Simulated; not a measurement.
# Os4Y2, a composed functional: a self-consistent calculation at fixed positions

Program: an electronic-structure code (development build), plane waves with its own PAW datasets. The cell is a known structure type with other elements put in, at an estimated volume. It was generated, and needn't be a real material.

## Input

Lengths are in Å, energies in eV and positions fractional. Keys for the starting density, mixing and convergence are left out.

```yaml
crystal:
  lattice:
    - [0.0, 3.781815, 3.781815]
    - [3.781815, 0.0, 3.781815]
    - [3.781815, 3.781815, 0.0]
  atoms:
    - { symbol: Os, position: [0.625, 0.625, 0.625], spin: 2.0 }
    - { symbol: Os, position: [0.125, 0.625, 0.625], spin: -2.0 }
    - { symbol: Os, position: [0.625, 0.625, 0.125], spin: 2.0 }
    - { symbol: Os, position: [0.625, 0.125, 0.625], spin: -2.0 }
    - { symbol: "Y", position: [0.0, 0.0, 0.0] }
    - { symbol: "Y", position: [0.25, 0.25, 0.25] }
kpoints:
  mp_grid: { grid: [4, 4, 4], shift: [0, 0, 0] }
magnetization:
  spin_polarized: true
scf:
  occupations: { method: fermi_dirac }
hamiltonian:
  pseudopotentials: { kind: paw }
  xc: { preset: r2scan0, exx: 0.187 }
basis:
  ecutwfc: 500
```

## Result

- Free energy: -53298.6605 eV per cell, -8883.1101 eV per atom (its zero depends on the PAW datasets)
- Energy extrapolated to zero smearing: -53298.6400 eV per cell
- Valence electrons: 86
- k-points at the start of the run: 18
- Spin: collinear
- Total spin moment of the cell: about 2.6 μB

Electrons near each atom are the smooth valence density's integral over a sphere (radii in Å: Os 1.40, Y 1.40). The spheres may overlap, only waves up to 11 Å⁻¹ are summed, and the values aren't ionic charges. The spin moments are the program's own, from other spheres that don't overlap.

| Atom | Electrons | Spin moment, μB |
|---|---|---|
| Os 1 | 15.01 | 0.80 |
| Os 2 | 15.01 | 0.80 |
| Os 3 | 15.01 | 0.80 |
| Os 4 | 15.01 | 0.80 |
| Y 5 | 8.94 | -0.17 |
| Y 6 | 8.94 | -0.17 |

Long-wave Fourier components of the smooth valence density, as the integral over the cell of the density times exp(-iG·r), in electrons:

| h k l | d, Å | Re | Im |
|---|---|---|---|
| 0 0 1 | 4.367 | -9.70 | 9.70 |
| 0 1 0 | 4.367 | -9.70 | 9.70 |
| 1 0 0 | 4.367 | -9.70 | 9.70 |
| 1 1 1 | 4.367 | -9.70 | -9.70 |
| 0 1 -1 | 2.674 | 8.89 | 0.00 |
| 1 0 -1 | 2.674 | 8.89 | 0.00 |
| 1 1 2 | 2.674 | 8.89 | 0.00 |
| 1 2 1 | 2.674 | 8.89 | 0.00 |
| 1 -1 0 | 2.674 | 8.89 | 0.00 |
| 2 1 1 | 2.674 | 8.89 | 0.00 |
| 0 1 2 | 2.280 | 12.6 | 12.6 |
| 0 2 1 | 2.280 | 12.6 | 12.6 |
| 1 0 2 | 2.280 | 12.6 | 12.6 |
| 1 1 -1 | 2.280 | 12.6 | -12.6 |

This state isn't known to be the ground state.
